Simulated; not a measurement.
# K2Sb2Mn2, a composed functional: a self-consistent calculation at fixed positions

Program: an electronic-structure code (development build), plane waves with its own PAW datasets. The cell is disordered. It was generated, and needn't be a real material.

## Input

Lengths are in Å, energies in eV and positions fractional. Keys for the starting density, mixing and convergence are left out.

```yaml
crystal:
  lattice:
    - [5.70618, -1.105427, 0.279818]
    - [1.807432, 5.639227, -0.196283]
    - [0.21284, 0.405587, 5.44627]
  atoms:
    - { symbol: K, position: [0.970323, 0.280604, 0.038461] }
    - { symbol: K, position: [0.311468, 0.729511, 0.8865] }
    - { symbol: Sb, position: [0.459035, 0.075245, 0.4326] }
    - { symbol: Sb, position: [0.789433, 0.817706, 0.956348] }
    - { symbol: Mn, position: [0.970354, 0.858634, 0.442432] }
    - { symbol: Mn, position: [0.597361, 0.591929, 0.381766] }
kpoints:
  mp_grid: { grid: [3, 3, 4], shift: [0.0, 0.5, 0.0] }
magnetization:
  spin_polarized: false
scf:
  occupations: { method: gaussian, width: 0.0525 }
  lower_state_search: "off"
hamiltonian:
  pseudopotentials: { kind: paw }
  xc: { exchange: r2scan, correlation: pbesol }
basis:
  ecutwfc: 500
```

## Result

- Free energy: -23915.9578 eV per cell, -3985.9930 eV per atom (its zero depends on the PAW datasets)
- Energy extrapolated to zero smearing: -23915.9546 eV per cell
- Valence electrons: 78
- k-points at the start of the run: 19
- Spin: not polarised

Electrons near each atom are the smooth valence density's integral over a sphere (radii in Å: K 1.40, Sb 1.40, Mn 1.40). The spheres may overlap, only waves up to 11 Å⁻¹ are summed, and the values aren't ionic charges.

| Atom | Electrons |
|---|---|
| K 1 | 7.89 |
| K 2 | 7.97 |
| Sb 3 | 12.98 |
| Sb 4 | 13.16 |
| Mn 5 | 13.92 |
| Mn 6 | 13.94 |

Long-wave Fourier components of the smooth valence density, as its integral over the cell times exp(-iG·r), in electrons:

| h k l | d, Å | Re | Im |
|---|---|---|---|
| 0 1 0 | 5.880 | 11.6 | 23.8 |
| 1 0 0 | 5.766 | -2.54 | 13.9 |
| 0 0 1 | 5.447 | -8.96 | -12.4 |
| 1 1 0 | 4.373 | -3.39 | 0.79 |
| 1 0 1 | 4.098 | 18.2 | 7.05 |
| 0 1 1 | 4.081 | -8.50 | 0.58 |
| 0 1 -1 | 3.916 | -3.44 | -1.93 |
| 1 -1 0 | 3.901 | 15.8 | -4.76 |
| 1 0 -1 | 3.834 | 6.79 | -2.19 |
| 1 1 1 | 3.554 | -7.29 | -3.37 |
| 1 1 -1 | 3.282 | 2.18 | -4.67 |
| 1 -1 1 | 3.198 | -12.1 | 13.3 |
| 1 -1 -1 | 3.145 | 0.50 | 27.9 |
| 0 2 0 | 2.940 | -8.22 | 0.75 |

This state isn't known to be the ground state.
